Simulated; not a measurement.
# Ag2O2, a composed functional: a self-consistent calculation at fixed positions

Program: an electronic-structure code (development build), plane waves with its own PAW datasets. The cell is a known structure type with other elements put in, at an estimated volume. It was generated, and needn't be a real material.

## Input

Lengths are in Å, energies in eV and positions fractional. Keys for the starting density, mixing and convergence are left out.

```yaml
crystal:
  lattice:
    - [2.06068, 3.569201, 0.0]
    - [-2.06068, 3.569201, 0.0]
    - [0.0, 0.0, 4.417197]
  atoms:
    - { symbol: Ag, position: [0.0, 0.0, 0.0] }
    - { symbol: Ag, position: [0.0, 0.0, 0.5] }
    - { symbol: O, position: [0.3333, 0.3334, 0.25] }
    - { symbol: O, position: [0.6666, 0.6667, 0.75] }
kpoints:
  mp_grid: { grid: [5, 5, 4], shift: [0.0, 0.0, 0.0] }
magnetization:
  spin_polarized: false
scf:
  occupations: { method: fermi_dirac, width: 0.131 }
  lower_state_search: "off"
hamiltonian:
  pseudopotentials: { kind: paw }
  xc: { exchange: r2scan, correlation: pbe }
basis:
  ecutwfc: 500
```

## Result

- Free energy: -16333.8827 eV per cell, -4083.4707 eV per atom (its zero depends on the PAW datasets)
- Energy extrapolated to zero smearing: -16333.7328 eV per cell
- Valence electrons: 50
- k-points at the start of the run: 27
- Spin: not polarised

Electrons near each atom are the smooth valence density's integral over a sphere (radii in Å: Ag 1.40, O 0.95). The spheres may overlap, only waves up to 11 Å⁻¹ are summed, and the values aren't ionic charges.

| Atom | Electrons |
|---|---|
| Ag 1 | 18.24 |
| Ag 2 | 18.24 |
| O 3 | 5.33 |
| O 4 | 5.33 |

Long-wave Fourier components of the smooth valence density, as its integral over the cell times exp(-iG·r), in electrons:

| h k l | d, Å | Re | Im |
|---|---|---|---|
| 0 1 0 | 3.569 | 23.1 | 0.00 |
| 1 0 0 | 3.569 | 23.1 | 0.00 |
| 1 1 0 | 3.569 | 23.1 | 0.00 |
| 0 1 1 | 2.776 | -7.19 | 0.00 |
| 0 1 -1 | 2.776 | 7.19 | 0.00 |
| 1 0 1 | 2.776 | -7.19 | 0.00 |
| 1 0 -1 | 2.776 | 7.19 | 0.00 |
| 1 1 1 | 2.776 | 7.19 | 0.00 |
| 1 1 -1 | 2.776 | -7.19 | 0.00 |
| 0 0 2 | 2.209 | 12.4 | 0.00 |
| 1 -1 0 | 2.061 | 23.7 | 0.00 |
| 1 2 0 | 2.061 | 23.7 | 0.00 |
| 2 1 0 | 2.061 | 23.7 | 0.00 |
| 0 1 2 | 1.878 | 18.0 | 0.00 |

This state isn't known to be the ground state.
